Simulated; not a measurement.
# Te2S4SnW, PBEsol: a self-consistent calculation at fixed positions

Program: an electronic-structure code (development build), plane waves with its own PAW datasets. The cell is a known structure type with other elements put in, at an estimated volume. It was generated, and needn't be a real material.

## Input

Lengths are in Å, energies in eV and positions fractional. Keys for the starting density, mixing and convergence are left out.

```yaml
crystal:
  lattice:
    - [5.97938, 0.0, 0.0]
    - [0.0, 5.97938, 0.0]
    - [0.0, 0.0, 5.97938]
  atoms:
    - { symbol: Te, position: [0.0, 0.5, 0.5003] }
    - { symbol: Te, position: [0.5, 0.0, 0.4997] }
    - { symbol: S, position: [0.2552, 0.2551, 0.2554] }
    - { symbol: S, position: [0.2551, 0.7448, 0.7446] }
    - { symbol: S, position: [0.7448, 0.7449, 0.2554] }
    - { symbol: S, position: [0.7449, 0.2552, 0.7446] }
    - { symbol: Sn, position: [0.0, 0.0, 0.0] }
    - { symbol: W, position: [0.5, 0.5, 0.0] }
kpoints:
  mp_grid: { grid: [3, 3, 3], shift: [0.0, 0.0, 0.0] }
magnetization:
  spin_polarized: false
scf:
  occupations: { method: fermi_dirac }
  lower_state_search: "off"
hamiltonian:
  pseudopotentials: { kind: paw }
  xc: pbesol
basis:
  ecutwfc: 420
```

## Result

- Free energy: -33543.0750 eV per cell, -4192.8844 eV per atom (its zero depends on the PAW datasets)
- Energy extrapolated to zero smearing: -33542.9504 eV per cell
- Valence electrons: 84
- k-points at the start of the run: 6
- Spin: not polarised

Electrons near each atom are the smooth valence density's integral over a sphere (radii in Å: Te 1.40, S 1.32, Sn 1.40, W 1.40). The spheres may overlap, only waves up to 11 Å⁻¹ are summed, and the values aren't ionic charges.

| Atom | Electrons |
|---|---|
| Te 1 | 14.07 |
| Te 2 | 14.07 |
| S 3 | 5.32 |
| S 4 | 5.32 |
| S 5 | 5.32 |
| S 6 | 5.32 |
| Sn 7 | 12.14 |
| W 8 | 12.04 |

Long-wave Fourier components of the smooth valence density, as its integral over the cell times exp(-iG·r), in electrons:

| h k l | d, Å | Re | Im |
|---|---|---|---|
| 0 0 1 | 5.979 | -4.35 | 0.00 |
| 0 1 0 | 5.979 | -0.49 | 0.00 |
| 1 0 0 | 5.979 | -0.49 | 0.00 |
| 0 1 1 | 4.228 | 0.45 | -0.05 |
| 0 1 -1 | 4.228 | 0.45 | 0.05 |
| 1 0 1 | 4.228 | 0.45 | 0.05 |
| 1 0 -1 | 4.228 | 0.45 | -0.05 |
| 1 1 0 | 4.228 | -3.64 | 0.00 |
| 1 -1 0 | 4.228 | -3.64 | 0.00 |
| 1 1 1 | 3.452 | 38.1 | 12.6 |
| 1 1 -1 | 3.452 | 38.1 | -12.6 |
| 1 -1 1 | 3.452 | 38.1 | -12.6 |
| 1 -1 -1 | 3.452 | 38.1 | 12.6 |
| 0 0 2 | 2.990 | 23.8 | 0.00 |

This state isn't known to be the ground state.
